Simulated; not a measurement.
# Bi2Cl4Cu2S2, LDA: a self-consistent calculation at fixed positions

Program: an electronic-structure code (development build), plane waves with its own PAW datasets. The cell matches entry 1537244 of the Crystallography Open Database, at 1.032 times its volume per atom.

## Input

Lengths are in Å, energies in eV and positions fractional. Keys for the starting density, mixing and convergence are left out.

```yaml
crystal:
  lattice:
    - [2.0052302, 6.45978165, 0.0]
    - [2.0052302, -6.45978165, 0.0]
    - [0.0, 0.0, -8.68680476]
  atoms:
    - { symbol: Bi, position: [0.2997, 0.7003, 0.75] }
    - { symbol: Bi, position: [0.7003, 0.2997, 0.25] }
    - { symbol: Cl, position: [0.35239, 0.64761, 0.43825] }
    - { symbol: Cl, position: [0.64761, 0.35239, 0.93825] }
    - { symbol: Cl, position: [0.64761, 0.35239, 0.56175] }
    - { symbol: Cl, position: [0.35239, 0.64761, 0.06175] }
    - { symbol: Cu, position: [0.0, 0.0, 0.5] }
    - { symbol: Cu, position: [0.0, 0.0, 0.0] }
    - { symbol: S, position: [0.93727, 0.06273, 0.75] }
    - { symbol: S, position: [0.06273, 0.93727, 0.25] }
kpoints:
  mp_grid: { grid: [5, 5, 2], shift: [0.0, 0.0, 0.0] }
magnetization:
  spin_polarized: false
scf:
  occupations: { method: fermi_dirac }
  lower_state_search: "off"
hamiltonian:
  pseudopotentials: { kind: paw }
  xc: lda
basis:
  ecutwfc: 420
```

## Result

- Free energy: -43204.0045 eV per cell, -4320.4005 eV per atom (its zero depends on the PAW datasets)
- Energy extrapolated to zero smearing: -43203.9978 eV per cell
- Valence electrons: 108
- k-points at the start of the run: 18
- Spin: not polarised

Electrons near each atom are the smooth valence density's integral over a sphere (radii in Å: Bi 1.40, Cl 1.28, Cu 1.40, S 1.32). The spheres may overlap, only waves up to 11 Å⁻¹ are summed, and the values aren't ionic charges.

| Atom | Electrons |
|---|---|
| Bi 1 | 12.60 |
| Bi 2 | 12.60 |
| Cl 3 | 6.13 |
| Cl 4 | 6.13 |
| Cl 5 | 6.13 |
| Cl 6 | 6.13 |
| Cu 7 | 18.35 |
| Cu 8 | 18.35 |
| S 9 | 5.32 |
| S 10 | 5.32 |

Long-wave Fourier components of the smooth valence density, as its integral over the cell times exp(-iG·r), in electrons:

| h k l | d, Å | Re | Im |
|---|---|---|---|
| 1 -1 0 | 6.460 | 15.4 | 0.00 |
| 1 -1 1 | 5.184 | -11.8 | 0.00 |
| 1 -1 -1 | 5.184 | 11.8 | 0.00 |
| 0 0 2 | 4.343 | 18.4 | 0.00 |
| 1 0 0 | 3.830 | 21.6 | 0.00 |
| 0 1 0 | 3.830 | 21.6 | 0.00 |
| 1 -1 2 | 3.604 | 38.0 | 0.00 |
| 1 -1 -2 | 3.604 | 38.0 | 0.00 |
| 1 0 1 | 3.505 | 9.56 | 0.00 |
| 1 0 -1 | 3.505 | -9.56 | 0.00 |
| 0 1 1 | 3.505 | -9.56 | 0.00 |
| 0 1 -1 | 3.505 | 9.56 | 0.00 |
| 2 -2 0 | 3.230 | 22.3 | 0.00 |
| 2 -2 1 | 3.027 | 6.83 | 0.00 |

This state isn't known to be the ground state.
